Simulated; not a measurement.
# Ca3Al6Ag2, r2SCAN: a self-consistent calculation at fixed positions

Program: an electronic-structure code (development build), plane waves with its own PAW datasets. The cell is a crystal's, with a point defect. It was generated, and needn't be a real material.

## Input

Lengths are in Å, energies in eV and positions fractional. Keys for the starting density, mixing and convergence are left out.

```yaml
crystal:
  lattice:
    - [2.81692, 4.90335, -0.008557]
    - [-2.823222, 4.906989, -0.017529]
    - [0.016372, -3.294067, 8.89056]
  atoms:
    - { symbol: Ca, position: [0.18581, 0.110095, 0.44352] }
    - { symbol: Ca, position: [0.895629, 0.879424, 0.599432] }
    - { symbol: Al, position: [0.578725, 0.567263, 0.241011] }
    - { symbol: Al, position: [0.045963, 0.594268, 0.268627] }
    - { symbol: Al, position: [0.550979, 0.136867, 0.263129] }
    - { symbol: Al, position: [0.848689, 0.472524, 0.729506] }
    - { symbol: Al, position: [0.397209, 0.457099, 0.727994] }
    - { symbol: Al, position: [0.481129, 0.5581, 0.491765] }
    - { symbol: Ca, position: [0.009678, 0.011319, 0.006375] }
    - { symbol: Ag, position: [0.268897, 0.373761, 0.983419] }
    - { symbol: Ag, position: [0.669154, 0.601903, 0.992707] }
kpoints:
  mp_grid: { grid: [4, 4, 2], shift: [0.0, 0.5, 0.0] }
magnetization:
  spin_polarized: false
scf:
  occupations: { method: fermi_dirac }
  lower_state_search: "off"
hamiltonian:
  pseudopotentials: { kind: paw }
  xc: r2scan
basis:
  ecutwfc: 500
```

## Result

- Free energy: -23916.2667 eV per cell, -2174.2061 eV per atom (its zero depends on the PAW datasets)
- Energy extrapolated to zero smearing: -23916.1730 eV per cell
- Valence electrons: 86
- k-points at the start of the run: 16
- Spin: not polarised

Electrons near each atom are the smooth valence density's integral over a sphere (radii in Å: Ca 1.40, Al 1.40, Ag 1.40). The spheres may overlap, only waves up to 11 Å⁻¹ are summed, and the values aren't ionic charges.

| Atom | Electrons |
|---|---|
| Ca 1 | 8.52 |
| Ca 2 | 8.51 |
| Al 3 | 2.13 |
| Al 4 | 2.04 |
| Al 5 | 2.03 |
| Al 6 | 2.07 |
| Al 7 | 2.07 |
| Al 8 | 2.24 |
| Ca 9 | 8.36 |
| Ag 10 | 18.06 |
| Ag 11 | 18.16 |

Long-wave Fourier components of the smooth valence density, as its integral over the cell times exp(-iG·r), in electrons:

| h k l | d, Å | Re | Im |
|---|---|---|---|
| 0 0 1 | 8.882 | 25.5 | 1.85 |
| 1 1 -1 | 4.829 | 0.94 | -4.47 |
| 0 1 0 | 4.807 | -11.8 | -1.80 |
| 1 0 0 | 4.807 | 3.35 | -3.82 |
| 0 1 -1 | 4.601 | -21.3 | -0.32 |
| 1 1 0 | 4.595 | -4.46 | -3.29 |
| 1 0 -1 | 4.588 | -4.67 | -1.94 |
| 0 0 2 | 4.441 | 40.2 | 1.74 |
| 1 1 -2 | 3.960 | -13.1 | -2.96 |
| 1 0 1 | 3.941 | -11.3 | 2.74 |
| 0 1 1 | 3.933 | -25.8 | -4.01 |
| 0 1 -2 | 3.614 | -15.6 | 1.28 |
| 1 0 -2 | 3.602 | -8.00 | -1.27 |
| 1 1 1 | 3.599 | -9.78 | -2.83 |

This state isn't known to be the ground state.
